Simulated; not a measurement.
# PbSnCu2S4, a composed functional: a self-consistent calculation at fixed positions

Program: an electronic-structure code (development build), plane waves with its own PAW datasets. The cell is a known structure type with other elements put in, then strained and with its atoms displaced. It was generated, and needn't be a real material.

## Input

Lengths are in Å, energies in eV and positions fractional. Keys for the starting density, mixing and convergence are left out.

```yaml
crystal:
  lattice:
    - [-5.5e-05, 5.694696, -0.001121]
    - [5.693344, -5.5e-05, -0.000502]
    - [2.847133, 2.848412, -5.542279]
  atoms:
    - { symbol: Pb, position: [0.003061, 0.988286, 0.994617] }
    - { symbol: Sn, position: [0.500738, 0.503318, 0.006724] }
    - { symbol: Cu, position: [0.256862, 0.75118, 0.498989] }
    - { symbol: Cu, position: [0.746081, 0.245736, 0.50598] }
    - { symbol: S, position: [0.598694, 0.60727, 0.274497] }
    - { symbol: S, position: [0.410356, 0.878009, 0.715149] }
    - { symbol: S, position: [0.126117, 0.117251, 0.278771] }
    - { symbol: S, position: [0.866994, 0.390424, 0.740751] }
kpoints:
  mp_grid: { grid: [4, 4, 3], shift: [0.5, 0.5, 0.5] }
magnetization:
  spin_polarized: false
scf:
  occupations: { method: fermi_dirac }
  lower_state_search: "off"
hamiltonian:
  pseudopotentials: { kind: paw }
  xc: { exchange: r2scan, correlation: pbesol }
basis:
  ecutwfc: 500
```

## Result

- Free energy: -34892.0848 eV per cell, -4361.5106 eV per atom (its zero depends on the PAW datasets)
- Energy extrapolated to zero smearing: -34892.0799 eV per cell
- Valence electrons: 90
- k-points at the start of the run: 24
- Spin: not polarised

Electrons near each atom are the smooth valence density's integral over a sphere (radii in Å: Pb 1.40, Sn 1.40, Cu 1.40, S 1.32). The spheres may overlap, only waves up to 11 Å⁻¹ are summed, and the values aren't ionic charges.

| Atom | Electrons |
|---|---|
| Pb 1 | 12.05 |
| Sn 2 | 12.22 |
| Cu 3 | 18.54 |
| Cu 4 | 18.48 |
| S 5 | 5.51 |
| S 6 | 5.48 |
| S 7 | 5.43 |
| S 8 | 5.47 |

Long-wave Fourier components of the smooth valence density, as its integral over the cell times exp(-iG·r), in electrons:

| h k l | d, Å | Re | Im |
|---|---|---|---|
| 0 0 1 | 5.542 | -15.0 | 0.46 |
| 1 0 1 | 5.066 | -0.74 | 0.96 |
| 0 1 1 | 5.065 | -1.08 | 1.32 |
| 1 0 0 | 5.064 | -2.71 | 0.19 |
| 0 1 0 | 5.064 | -0.08 | 1.06 |
| 1 -1 0 | 4.026 | -13.0 | 0.09 |
| 1 1 1 | 4.026 | -13.0 | 0.68 |
| 1 1 2 | 3.258 | 47.0 | 11.0 |
| 1 -1 1 | 3.257 | 46.5 | -13.7 |
| 1 -1 -1 | 3.257 | 46.7 | 11.1 |
| 1 1 0 | 3.257 | 46.9 | -11.7 |
| 1 0 2 | 3.100 | 0.33 | 1.50 |
| 0 1 2 | 3.099 | -0.04 | 1.53 |
| 0 1 -1 | 3.099 | -1.72 | -0.08 |

This state isn't known to be the ground state.
